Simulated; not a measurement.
# Ag4In2Li2, PBEsol: a self-consistent calculation at fixed positions

Program: an electronic-structure code (development build), plane waves with its own PAW datasets. The cell is a known structure type with other elements put in, at an estimated volume, with no exact symmetry. It was generated, and needn't be a real material.

## Input

Lengths are in Å, energies in eV and positions fractional. Keys for the starting density, mixing and convergence are left out.

```yaml
crystal:
  lattice:
    - [-3.26592085, 6.60276802, 3.29338051]
    - [3.25976502, 0.01283234, 3.26156001]
    - [3.27745557, 3.30957997, -0.00485822]
  atoms:
    - { symbol: Ag, position: [0.13971, 0.402162, 0.208258] }
    - { symbol: Ag, position: [0.636869, 0.886708, 0.259937] }
    - { symbol: Ag, position: [0.394879, 0.14695, 0.743254] }
    - { symbol: Ag, position: [0.871537, 0.654675, 0.716937] }
    - { symbol: In, position: [0.976937, 0.966118, 0.035768] }
    - { symbol: In, position: [0.494136, 0.526444, 0.005395] }
    - { symbol: Li, position: [0.240837, 0.789236, 0.509917] }
    - { symbol: Li, position: [0.75412, 0.279226, 0.454713] }
kpoints:
  mp_grid: { grid: [3, 5, 5], shift: [0.0, 0.5, 0.0] }
magnetization:
  spin_polarized: false
scf:
  occupations: { method: fermi_dirac, width: 0.0705 }
  lower_state_search: "off"
hamiltonian:
  pseudopotentials: { kind: paw }
  xc: pbesol
basis:
  ecutwfc: 420
```

## Result

- Free energy: -41547.1699 eV per cell, -5193.3962 eV per atom (its zero depends on the PAW datasets)
- Energy extrapolated to zero smearing: -41547.1522 eV per cell
- Valence electrons: 108
- k-points at the start of the run: 38
- Spin: not polarised

Electrons near each atom are the smooth valence density's integral over a sphere (radii in Å: Ag 1.40, In 1.40, Li 1.40). The spheres may overlap, only waves up to 11 Å⁻¹ are summed, and the values aren't ionic charges.

| Atom | Electrons |
|---|---|
| Ag 1 | 18.09 |
| Ag 2 | 18.14 |
| Ag 3 | 18.08 |
| Ag 4 | 18.13 |
| In 5 | 11.61 |
| In 6 | 11.59 |
| Li 7 | 2.74 |
| Li 8 | 2.82 |

Long-wave Fourier components of the smooth valence density, as the integral over the cell of the density times exp(-iG·r), in electrons:

| h k l | d, Å | Re | Im |
|---|---|---|---|
| 1 0 0 | 7.591 | -1.87 | 2.99 |
| 1 0 1 | 3.979 | 0.79 | -7.39 |
| 0 1 1 | 3.947 | -1.96 | -1.76 |
| 0 1 0 | 3.937 | -0.25 | 5.00 |
| 0 0 1 | 3.798 | 12.9 | -2.58 |
| 2 0 0 | 3.796 | 11.5 | 3.04 |
| 1 1 1 | 3.791 | 14.2 | 0.14 |
| 1 -1 0 | 3.771 | 15.7 | 0.50 |
| 2 0 1 | 3.302 | -32.6 | 2.65 |
| 1 1 0 | 3.272 | -32.8 | 12.2 |
| 1 -1 -1 | 3.270 | -33.6 | 5.68 |
| 2 1 1 | 3.019 | 2.98 | 8.13 |
| 1 0 -1 | 3.013 | 0.95 | -1.43 |
| 2 -1 0 | 3.004 | 2.11 | 2.48 |

This state isn't known to be the ground state.
